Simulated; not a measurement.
# AgBr, a composed functional: a self-consistent calculation at fixed positions

Program: an electronic-structure code (development build), plane waves with its own PAW datasets. The cell is a known structure type with other elements put in, then strained and with its atoms displaced. It was generated, and needn't be a real material.

## Input

Lengths are in Å, energies in eV and positions fractional. Keys for the starting density, mixing and convergence are left out.

```yaml
crystal:
  lattice:
    - [-0.003231, 2.949032, 2.90601]
    - [2.959361, -0.029517, 2.932297]
    - [2.913283, 2.92924, 0.016561]
  atoms:
    - { symbol: Ag, position: [0.513908, 0.470399, 0.522565] }
    - { symbol: Br, position: [0.020215, 0.967795, 0.99564] }
kpoints:
  mp_grid: { grid: [3, 3, 4], shift: [0, 0, 0] }
magnetization:
  spin_polarized: false
scf:
  occupations: { method: fermi_dirac }
hamiltonian:
  pseudopotentials: { kind: paw }
  xc:
    exchange: hjs_pbesol
    correlation: pbesol
    exx: { coeff: 0.161, omega: 0.202 }
basis:
  ecutwfc: 420
```

## Result

The hybrid ran on the mesh above. Its free energy and density were then corrected to a 5×5×5 mesh, by adding the change that a PBEsol run showed between the two meshes.

- Free energy: -10283.1184 eV per cell, -5141.5592 eV per atom (its zero depends on the PAW datasets)
- Valence electrons: 26
- k-points at the start of the run: 19
- Spin: not polarised

Electrons near each atom are the smooth valence density's integral over a sphere (radii in Å: Ag 1.40, Br 1.40). The spheres may overlap, only waves up to 11 Å⁻¹ are summed, and the values aren't ionic charges.

| Atom | Electrons |
|---|---|
| Ag 1 | 17.83 |
| Br 2 | 6.05 |

Long-wave Fourier components of the smooth valence density, as its integral over the cell times exp(-iG·r), in electrons:

| h k l | d, Å | Re | Im |
|---|---|---|---|
| 0 1 0 | 3.427 | -10.1 | -1.84 |
| 1 0 0 | 3.386 | -10.2 | 0.75 |
| 1 1 1 | 3.382 | -10.2 | 0.95 |
| 0 0 1 | 3.356 | -10.0 | 2.02 |
| 1 0 1 | 2.954 | 14.9 | -3.12 |
| 0 1 1 | 2.937 | 15.1 | 1.16 |
| 1 1 0 | 2.911 | 15.0 | 1.42 |
| 1 -1 0 | 2.100 | 9.61 | -2.75 |
| 1 2 1 | 2.083 | 9.72 | 1.55 |
| 0 1 -1 | 2.076 | 9.32 | 3.03 |
| 2 1 1 | 2.070 | 9.69 | -1.18 |
| 1 1 2 | 2.066 | 9.57 | -1.51 |
| 1 0 -1 | 2.053 | 9.61 | 0.35 |
| 1 -1 1 | 1.790 | -6.28 | 2.80 |

This state isn't known to be the ground state.
